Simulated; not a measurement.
# S2Rb4, a composed functional: a self-consistent calculation at fixed positions

Program: an electronic-structure code (development build), plane waves with its own PAW datasets. The cell is a known structure type with other elements put in, then strained and with its atoms displaced. It was generated, and needn't be a real material.

## Input

Lengths are in Å, energies in eV and positions fractional. Keys for the starting density, mixing and convergence are left out.

```yaml
crystal:
  lattice:
    - [5.204174, -0.076857, -0.043481]
    - [-0.076857, 5.246826, -0.013989]
    - [-0.070853, -0.022796, 8.434375]
  atoms:
    - { symbol: S, position: [0.262311, 0.252657, 0.207401] }
    - { symbol: S, position: [0.745176, 0.752902, 0.796167] }
    - { symbol: Rb, position: [0.745905, 0.265777, 0.991603] }
    - { symbol: Rb, position: [0.245371, 0.754279, 0.000617] }
    - { symbol: Rb, position: [0.245159, 0.258555, 0.649724] }
    - { symbol: Rb, position: [0.763999, 0.735369, 0.353721] }
kpoints:
  mp_grid: { grid: [4, 4, 2], shift: [0.0, 0.5, 0.5] }
magnetization:
  spin_polarized: false
scf:
  occupations: { method: gaussian, width: 0.0138 }
  lower_state_search: "off"
hamiltonian:
  pseudopotentials: { kind: paw }
  xc: { exchange: b88, correlation: lda }
basis:
  ecutwfc: 420
```

## Result

- Free energy: -15139.7207 eV per cell, -2523.2868 eV per atom (its zero depends on the PAW datasets)
- Energy extrapolated to zero smearing: -15139.7207 eV per cell
- Valence electrons: 48
- k-points at the start of the run: 16
- Spin: not polarised

Electrons near each atom are the smooth valence density's integral over a sphere (radii in Å: S 1.32, Rb 1.40). The spheres may overlap, only waves up to 11 Å⁻¹ are summed, and the values aren't ionic charges.

| Atom | Electrons |
|---|---|
| S 1 | 5.28 |
| S 2 | 5.30 |
| Rb 3 | 7.54 |
| Rb 4 | 7.54 |
| Rb 5 | 7.44 |
| Rb 6 | 7.44 |

Long-wave Fourier components of the smooth valence density, as its integral over the cell times exp(-iG·r), in electrons:

| h k l | d, Å | Re | Im |
|---|---|---|---|
| 0 0 1 | 8.433 | 9.60 | 0.44 |
| 0 1 0 | 5.245 | -1.44 | 0.02 |
| 1 0 0 | 5.202 | 0.26 | 0.00 |
| 0 1 -1 | 4.465 | -1.11 | -0.26 |
| 1 0 -1 | 4.461 | -1.07 | 0.07 |
| 0 1 1 | 4.442 | 1.29 | 0.34 |
| 1 0 1 | 4.394 | 0.03 | -0.08 |
| 0 0 2 | 4.217 | 0.93 | 0.81 |
| 1 -1 0 | 3.749 | 7.45 | -1.50 |
| 1 1 0 | 3.640 | -7.23 | 0.03 |
| 1 -1 -1 | 3.436 | -12.4 | -0.46 |
| 1 -1 1 | 3.416 | -15.0 | -0.73 |
| 1 1 -1 | 3.361 | 13.3 | -0.50 |
| 1 1 1 | 3.323 | 13.6 | -0.15 |

This state isn't known to be the ground state.
